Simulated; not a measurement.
# ErAg, a composed functional: a self-consistent calculation at fixed positions

Program: an electronic-structure code (development build), plane waves with its own PAW datasets. The cell is a known structure type with other elements put in, at an estimated volume. It was generated, and needn't be a real material.

## Input

Lengths are in Å, energies in eV and positions fractional. Keys for the starting density, mixing and convergence are left out.

```yaml
crystal:
  lattice:
    - [3.52669368, 0.0, 0.0]
    - [0.0, 3.52669368, 0.0]
    - [0.0, 0.0, 3.52669368]
  atoms:
    - { symbol: Er, position: [0.5, 0.5, 0.5] }
    - { symbol: Ag, position: [0.0, 0.0, 0.0] }
kpoints:
  mp_grid: { grid: [5, 5, 5], shift: [0.5, 0.5, 0.5] }
magnetization:
  spin_polarized: false
scf:
  occupations: { method: fermi_dirac }
  lower_state_search: "off"
hamiltonian:
  pseudopotentials: { kind: paw }
  xc: { exchange: { pbe: 0.89, slater: 0.11 }, correlation: lyp }
basis:
  ecutwfc: 420
```

## Result

- Free energy: -19610.7659 eV per cell, -9805.3830 eV per atom (its zero depends on the PAW datasets)
- Energy extrapolated to zero smearing: -19610.4948 eV per cell
- Valence electrons: 41
- k-points at the start of the run: 10
- Spin: not polarised

Electrons near each atom are the smooth valence density's integral over a sphere (radii in Å: Er 1.40, Ag 1.40). The spheres may overlap, only waves up to 11 Å⁻¹ are summed, and the values aren't ionic charges.

| Atom | Electrons |
|---|---|
| Er 1 | 20.10 |
| Ag 2 | 18.21 |

Long-wave Fourier components of the smooth valence density, as its integral over the cell times exp(-iG·r), in electrons:

| h k l | d, Å | Re | Im |
|---|---|---|---|
| 0 0 1 | 3.527 | -1.95 | 0.00 |
| 0 1 0 | 3.527 | -1.95 | 0.00 |
| 1 0 0 | 3.527 | -1.95 | 0.00 |
| 0 1 1 | 2.494 | 23.5 | 0.00 |
| 0 1 -1 | 2.494 | 23.5 | 0.00 |
| 1 0 1 | 2.494 | 23.5 | 0.00 |
| 1 0 -1 | 2.494 | 23.5 | 0.00 |
| 1 1 0 | 2.494 | 23.5 | 0.00 |
| 1 -1 0 | 2.494 | 23.5 | 0.00 |
| 1 1 1 | 2.036 | -2.11 | 0.00 |
| 1 1 -1 | 2.036 | -2.11 | 0.00 |
| 1 -1 1 | 2.036 | -2.11 | 0.00 |
| 1 -1 -1 | 2.036 | -2.11 | 0.00 |
| 0 0 2 | 1.763 | 15.6 | 0.00 |

This state isn't known to be the ground state.
